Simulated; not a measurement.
# Ho6Al3Ge6, r2SCAN: a self-consistent calculation at fixed positions

Program: an electronic-structure code (development build), plane waves with its own PAW datasets. The cell is a slab in vacuum. It was generated, and needn't be a real material.

## Input

Lengths are in Å, energies in eV and positions fractional. Keys for the starting density, mixing and convergence are left out.

```yaml
crystal:
  lattice:
    - [4.027144, 0.0, 0.0]
    - [2.021731, -5.159892, 0.0]
    - [0.0, 0.0, 29.54624011]
  atoms:
    - { symbol: Ho, position: [0.821414, 0.779633, 0.29525769] }
    - { symbol: Ho, position: [0.201505, 0.183613, 0.45531443] }
    - { symbol: Ho, position: [0.504734, 0.529409, 0.61874307] }
    - { symbol: Ho, position: [0.468479, 0.563442, 0.39242772] }
    - { symbol: Ho, position: [0.75216, 0.970506, 0.55142221] }
    - { symbol: Ho, position: [0.096888, 0.38574, 0.71231534] }
    - { symbol: Al, position: [0.158221, 0.160547, 0.33909091] }
    - { symbol: Al, position: [0.469238, 0.606632, 0.50398484] }
    - { symbol: Al, position: [0.809597, 0.933299, 0.66973831] }
    - { symbol: Ge, position: [0.532288, 0.383714, 0.28768466] }
    - { symbol: Ge, position: [0.924866, 0.73279, 0.45518035] }
    - { symbol: Ge, position: [0.202011, 0.110256, 0.62108705] }
    - { symbol: Ge, position: [0.76727, 0.980035, 0.39468471] }
    - { symbol: Ge, position: [0.05779, 0.404894, 0.55420354] }
    - { symbol: Ge, position: [0.355869, 0.78775, 0.70873673] }
kpoints:
  mp_grid: { grid: [5, 4, 1], shift: [0.0, 0.0, 0.0] }
magnetization:
  spin_polarized: false
scf:
  occupations: { method: fermi_dirac }
hamiltonian:
  pseudopotentials: { kind: paw }
  xc: r2scan
efield:
  axis: 3
  dipole_correction: true
basis:
  ecutwfc: 500
```

## Result

- Free energy: -95413.0510 eV per cell, -6360.8701 eV per atom (its zero depends on the PAW datasets)
- Energy extrapolated to zero smearing: -95411.9207 eV per cell
- Valence electrons: 219
- k-points at the start of the run: 11
- Spin: not polarised

Electrons near each atom are the smooth valence density's integral over a sphere (radii in Å: Ho 1.40, Al 1.40, Ge 1.40). The spheres may overlap, only waves up to 11 Å⁻¹ are summed, and the values aren't ionic charges.

| Atom | Electrons |
|---|---|
| Ho 1 | 18.89 |
| Ho 2 | 19.02 |
| Ho 3 | 18.99 |
| Ho 4 | 18.98 |
| Ho 5 | 18.96 |
| Ho 6 | 18.91 |
| Al 7 | 1.96 |
| Al 8 | 2.19 |
| Al 9 | 2.26 |
| Ge 10 | 12.91 |
| Ge 11 | 13.50 |
| Ge 12 | 13.24 |
| Ge 13 | 13.40 |
| Ge 14 | 13.25 |
| Ge 15 | 13.19 |

Long-wave Fourier components of the smooth valence density, as the integral over the cell of the density times exp(-iG·r), in electrons:

| h k l | d, Å | Re | Im |
|---|---|---|---|
| 0 0 1 | 29.546 | -143 | 4.12 |
| 0 0 2 | 14.773 | 6.55 | -2.44 |
| 0 0 3 | 9.849 | 43.7 | -3.01 |
| 0 0 4 | 7.387 | -5.63 | 6.79 |
| 0 0 5 | 5.909 | -10.0 | -7.80 |
| 0 1 0 | 5.160 | -14.1 | 6.01 |
| 0 1 1 | 5.083 | 15.0 | -5.66 |
| 0 1 -1 | 5.083 | -14.4 | 5.70 |
| 0 0 6 | 4.924 | -36.7 | 7.44 |
| 0 1 2 | 4.871 | 5.33 | -5.65 |
| 0 1 -2 | 4.871 | 37.0 | -14.8 |
| 0 1 3 | 4.571 | -15.4 | 12.3 |
| 0 1 -3 | 4.571 | -26.6 | 10.3 |
| 0 1 4 | 4.230 | 6.93 | -5.64 |

This state isn't known to be the ground state. Spin polarisation was switched off, and a magnetic state may lie much lower.
